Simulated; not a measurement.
# Ga4Cl8H4, r2SCAN: a self-consistent calculation at fixed positions

Program: an electronic-structure code (development build), plane waves with its own PAW datasets. The cell is a known structure type with other elements put in, at an estimated volume, with no exact symmetry. It was generated, and needn't be a real material.

## Input

Lengths are in Å, energies in eV and positions fractional. Keys for the starting density, mixing and convergence are left out.

```yaml
crystal:
  lattice:
    - [6.36996274, 0.12203671, 0.04900691]
    - [3.06759775, -6.25753318, -0.00306895]
    - [0.5457165, -0.0337093, -9.85806899]
  atoms:
    - { symbol: Ga, position: [0.355819, 0.712176, 0.447923] }
    - { symbol: Ga, position: [0.921243, 0.735361, 0.063695] }
    - { symbol: Ga, position: [0.682522, 0.235906, 0.596476] }
    - { symbol: Ga, position: [0.086398, 0.252334, 0.926358] }
    - { symbol: Cl, position: [0.969196, 0.790468, 0.410055] }
    - { symbol: Cl, position: [0.239114, 0.780364, 0.081895] }
    - { symbol: Cl, position: [0.034266, 0.211984, 0.567493] }
    - { symbol: Cl, position: [0.763384, 0.222951, 0.910719] }
    - { symbol: Cl, position: [0.437965, 0.629746, 0.642615] }
    - { symbol: Cl, position: [0.911784, 0.633544, 0.854085] }
    - { symbol: Cl, position: [0.581807, 0.351849, 0.37118] }
    - { symbol: Cl, position: [0.051359, 0.359767, 0.152715] }
    - { symbol: H, position: [0.404578, 0.896161, 0.371805] }
    - { symbol: H, position: [0.695999, 0.894687, 0.114551] }
    - { symbol: H, position: [0.605521, 0.111116, 0.626016] }
    - { symbol: H, position: [0.286806, 0.113812, 0.861941] }
kpoints:
  mp_grid: { grid: [3, 3, 2], shift: [0.0, 0.0, 0.5] }
magnetization:
  spin_polarized: false
scf:
  occupations: { method: fermi_dirac }
  lower_state_search: "off"
hamiltonian:
  pseudopotentials: { kind: paw }
  xc: r2scan
basis:
  ecutwfc: 500
```

## Result

- Free energy: -23904.2772 eV per cell, -1494.0173 eV per atom (its zero depends on the PAW datasets)
- Energy extrapolated to zero smearing: -23904.2772 eV per cell
- Valence electrons: 112
- k-points at the start of the run: 9
- Spin: not polarised

Electrons near each atom are the smooth valence density's integral over a sphere (radii in Å: Ga 1.40, Cl 1.28, H 0.66). The spheres may overlap, only waves up to 11 Å⁻¹ are summed, and the values aren't ionic charges.

| Atom | Electrons |
|---|---|
| Ga 1 | 12.38 |
| Ga 2 | 12.30 |
| Ga 3 | 12.46 |
| Ga 4 | 12.32 |
| Cl 5 | 6.20 |
| Cl 6 | 6.23 |
| Cl 7 | 6.24 |
| Cl 8 | 6.26 |
| Cl 9 | 6.37 |
| Cl 10 | 6.26 |
| Cl 11 | 6.24 |
| Cl 12 | 6.20 |
| H 13 | 0.64 |
| H 14 | 0.70 |
| H 15 | 0.95 |
| H 16 | 0.77 |

Long-wave Fourier components of the smooth valence density, as its integral over the cell times exp(-iG·r), in electrons:

| h k l | d, Å | Re | Im |
|---|---|---|---|
| 0 0 1 | 9.862 | -0.60 | 3.35 |
| 0 1 0 | 6.315 | -10.4 | -0.94 |
| 1 0 0 | 5.769 | 18.5 | 2.69 |
| 1 1 0 | 5.595 | 18.1 | -1.01 |
| 0 1 1 | 5.339 | 18.5 | 1.18 |
| 0 1 -1 | 5.298 | -18.0 | -0.63 |
| 1 0 1 | 5.067 | 23.3 | -1.57 |
| 1 1 1 | 4.965 | -24.9 | 1.26 |
| 0 0 2 | 4.931 | 33.0 | -1.23 |
| 1 0 -1 | 4.896 | 39.2 | 1.46 |
| 1 1 -1 | 4.773 | -38.5 | -2.62 |
| 0 1 2 | 3.903 | 2.92 | 3.02 |
| 0 1 -2 | 3.870 | 1.42 | 5.90 |
| 1 0 2 | 3.824 | 15.1 | -1.75 |

This state isn't known to be the ground state.
